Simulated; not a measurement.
# Cu2CaS2, r2SCAN: a self-consistent calculation at fixed positions

Program: an electronic-structure code (development build), plane waves with its own PAW datasets. The cell is strained, with displaced atoms. It was generated, and needn't be a real material.

## Input

Lengths are in Å, energies in eV and positions fractional. Keys for the starting density, mixing and convergence are left out.

```yaml
crystal:
  lattice:
    - [2.180031, 3.484259, -0.022905]
    - [-1.892244, 3.318105, 0.060941]
    - [-0.138814, 0.036357, 6.56945]
  atoms:
    - { symbol: Cu, position: [0.40134, 0.287717, 0.371848] }
    - { symbol: Cu, position: [0.576403, 0.737997, 0.629734] }
    - { symbol: Ca, position: [0.059305, 0.9236, 0.981784] }
    - { symbol: S, position: [0.331711, 0.368612, 0.733848] }
    - { symbol: S, position: [0.662867, 0.645873, 0.260901] }
kpoints:
  mp_grid: { grid: [5, 5, 3], shift: [0.5, 0.5, 0.5] }
magnetization:
  spin_polarized: false
scf:
  occupations: { method: fermi_dirac }
  lower_state_search: "off"
hamiltonian:
  pseudopotentials: { kind: paw }
  xc: r2scan
basis:
  ecutwfc: 500
```

## Result

- Free energy: -16900.7193 eV per cell, -3380.1439 eV per atom (its zero depends on the PAW datasets)
- Energy extrapolated to zero smearing: -16900.7193 eV per cell
- Valence electrons: 60
- k-points at the start of the run: 38
- Spin: not polarised

Electrons near each atom are the smooth valence density's integral over a sphere (radii in Å: Cu 1.40, Ca 1.40, S 1.32). The spheres may overlap, only waves up to 11 Å⁻¹ are summed, and the values aren't ionic charges.

| Atom | Electrons |
|---|---|
| Cu 1 | 18.72 |
| Cu 2 | 18.77 |
| Ca 3 | 8.46 |
| S 4 | 5.59 |
| S 5 | 5.49 |

Long-wave Fourier components of the smooth valence density, as its integral over the cell times exp(-iG·r), in electrons:

| h k l | d, Å | Re | Im |
|---|---|---|---|
| 0 0 1 | 6.565 | -17.0 | 1.05 |
| 1 0 0 | 3.619 | -24.2 | -4.31 |
| 1 1 0 | 3.392 | -7.76 | 0.86 |
| 0 1 0 | 3.362 | -3.36 | 3.42 |
| 0 0 2 | 3.282 | -1.72 | 1.22 |
| 1 0 -1 | 3.211 | 29.2 | -0.62 |
| 1 0 1 | 3.129 | 16.9 | -0.91 |
| 0 1 1 | 3.045 | -8.77 | 4.59 |
| 1 1 1 | 3.031 | 27.9 | 0.87 |
| 1 1 -1 | 2.997 | -1.14 | -0.20 |
| 0 1 -1 | 2.943 | 25.2 | 0.44 |
| 1 0 -2 | 2.469 | -6.55 | -3.68 |
| 0 1 2 | 2.399 | 30.9 | 0.54 |
| 1 0 2 | 2.395 | 20.3 | 0.33 |

This state isn't known to be the ground state.
